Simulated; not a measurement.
# Lu2Ni4, PBE with spin-orbit coupling: a self-consistent calculation at fixed positions

Program: an electronic-structure code (development build), plane waves with its own PAW datasets. The cell is strained, with displaced atoms. It was generated, and needn't be a real material.

## Input

Lengths are in Å, energies in eV and positions fractional. Keys for the starting density, mixing and convergence are left out.

```yaml
crystal:
  lattice:
    - [-0.108076, 3.549283, 3.610386]
    - [3.414416, -0.015641, 3.517951]
    - [3.462083, 3.504515, -0.063308]
  atoms:
    - { symbol: Lu, position: [0.005332, 0.99263, 0.99632] }
    - { symbol: Lu, position: [0.254015, 0.238383, 0.25389] }
    - { symbol: Ni, position: [0.63874, 0.635807, 0.596642] }
    - { symbol: Ni, position: [0.113683, 0.627802, 0.63518] }
    - { symbol: Ni, position: [0.625818, 0.636684, 0.128267] }
    - { symbol: Ni, position: [0.628835, 0.125511, 0.619754] }
kpoints:
  mp_grid: { grid: [4, 5, 5], shift: [0.0, 0.0, 0.5] }
magnetization:
  noncollinear: true
  spin_orbit: true
scf:
  occupations: { method: fermi_dirac }
hamiltonian:
  pseudopotentials: { kind: paw_fr }
  xc: pbe
basis:
  ecutwfc: 420
```

## Result

- Free energy: -52862.1426 eV per cell, -8810.3571 eV per atom (its zero depends on the PAW datasets)
- Energy extrapolated to zero smearing: -52862.0744 eV per cell
- Valence electrons: 122
- k-points at the start of the run: 51
- Spin: spinor wavefunctions, with every site's spin moment under 0.01 μB

Electrons near each atom are the smooth valence density's integral over a sphere (radii in Å: Lu 1.40, Ni 1.38). The spheres may overlap, only waves up to 11 Å⁻¹ are summed, and the values aren't ionic charges.

| Atom | Electrons |
|---|---|
| Lu 1 | 23.00 |
| Lu 2 | 23.00 |
| Ni 3 | 17.86 |
| Ni 4 | 17.83 |
| Ni 5 | 17.85 |
| Ni 6 | 17.83 |

Long-wave Fourier components of the smooth valence density, as its integral over the cell times exp(-iG·r), in electrons:

| h k l | d, Å | Re | Im |
|---|---|---|---|
| 1 0 0 | 4.182 | -0.21 | 3.10 |
| 0 0 1 | 4.112 | -3.89 | 0.22 |
| 0 1 0 | 4.040 | 1.39 | 4.41 |
| 1 1 1 | 4.015 | -3.62 | 0.34 |
| 1 1 0 | 3.593 | -3.80 | -0.47 |
| 1 0 1 | 3.534 | 1.78 | 0.80 |
| 0 1 1 | 3.489 | 1.34 | 0.46 |
| 1 0 -1 | 2.560 | 30.6 | -6.74 |
| 2 1 1 | 2.529 | 30.6 | -1.48 |
| 0 1 -1 | 2.510 | 30.1 | 0.51 |
| 1 -1 0 | 2.504 | 30.4 | -2.93 |
| 1 1 2 | 2.462 | 30.3 | -0.56 |
| 1 2 1 | 2.450 | 29.6 | 0.75 |
| 2 1 0 | 2.193 | 30.1 | 27.8 |

This state isn't known to be the ground state.
